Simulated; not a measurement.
# Lu2H4, HSE06: a self-consistent calculation at fixed positions

Program: an electronic-structure code (development build), plane waves with its own PAW datasets. The cell is strained, with displaced atoms. It was generated, and needn't be a real material.

## Input

Lengths are in Å, energies in eV and positions fractional. Keys for the starting density, mixing and convergence are left out.

```yaml
crystal:
  lattice:
    - [-2.688667, 0.033944, 2.601572]
    - [2.588259, -0.038614, 2.501165]
    - [-0.072559, 4.912091, -0.00467]
  atoms:
    - { symbol: Lu, position: [0.037508, 0.058781, 0.032926] }
    - { symbol: Lu, position: [0.512297, 0.518093, 0.474219] }
    - { symbol: H, position: [0.982301, 0.580366, 0.270818] }
    - { symbol: H, position: [0.50765, 0.003748, 0.709276] }
    - { symbol: H, position: [0.035904, 0.535345, 0.720128] }
    - { symbol: H, position: [0.512472, 0.993764, 0.28016] }
kpoints:
  mp_grid: { grid: [3, 4, 3], shift: [0, 0, 0] }
magnetization:
  spin_polarized: false
scf:
  occupations: { method: gaussian, width: 0.1768 }
hamiltonian:
  pseudopotentials: { kind: paw }
  xc: hse06
basis:
  ecutwfc: 420
```

## Result

The hybrid ran on the mesh above. Its free energy and density were then corrected to a 5×5×4 mesh, by adding the change that a PBE run showed between the two meshes.

- Free energy: -29531.4077 eV per cell, -4921.9013 eV per atom (its zero depends on the PAW datasets)
- Valence electrons: 54
- k-points at the start of the run: 19
- Spin: not polarised

Electrons near each atom are the smooth valence density's integral over a sphere (radii in Å: Lu 1.40, H 0.66). The spheres may overlap, only waves up to 11 Å⁻¹ are summed, and the values aren't ionic charges.

| Atom | Electrons |
|---|---|
| Lu 1 | 22.82 |
| Lu 2 | 23.01 |
| H 3 | 0.73 |
| H 4 | 0.68 |
| H 5 | 0.67 |
| H 6 | 0.73 |

Long-wave Fourier components of the smooth valence density, as its integral over the cell times exp(-iG·r), in electrons:

| h k l | d, Å | Re | Im |
|---|---|---|---|
| 0 0 1 | 4.911 | -0.89 | -7.77 |
| 1 0 0 | 3.739 | -0.58 | -3.00 |
| 0 1 0 | 3.597 | -1.09 | -4.07 |
| 1 0 1 | 3.001 | 32.9 | -5.90 |
| 1 0 -1 | 2.949 | 33.3 | -4.50 |
| 0 1 -1 | 2.932 | 32.6 | -7.33 |
| 0 1 1 | 2.873 | 30.8 | -8.42 |
| 1 -1 0 | 2.636 | 29.0 | 2.39 |
| 1 1 0 | 2.550 | 25.5 | -11.2 |
| 0 0 2 | 2.455 | 25.8 | -1.43 |
| 1 -1 1 | 2.351 | 0.37 | -4.00 |
| 1 -1 -1 | 2.296 | 0.02 | 6.67 |
| 1 1 -1 | 2.265 | 0.22 | -0.73 |
| 1 1 1 | 2.261 | -4.02 | -9.88 |

This state isn't known to be the ground state.
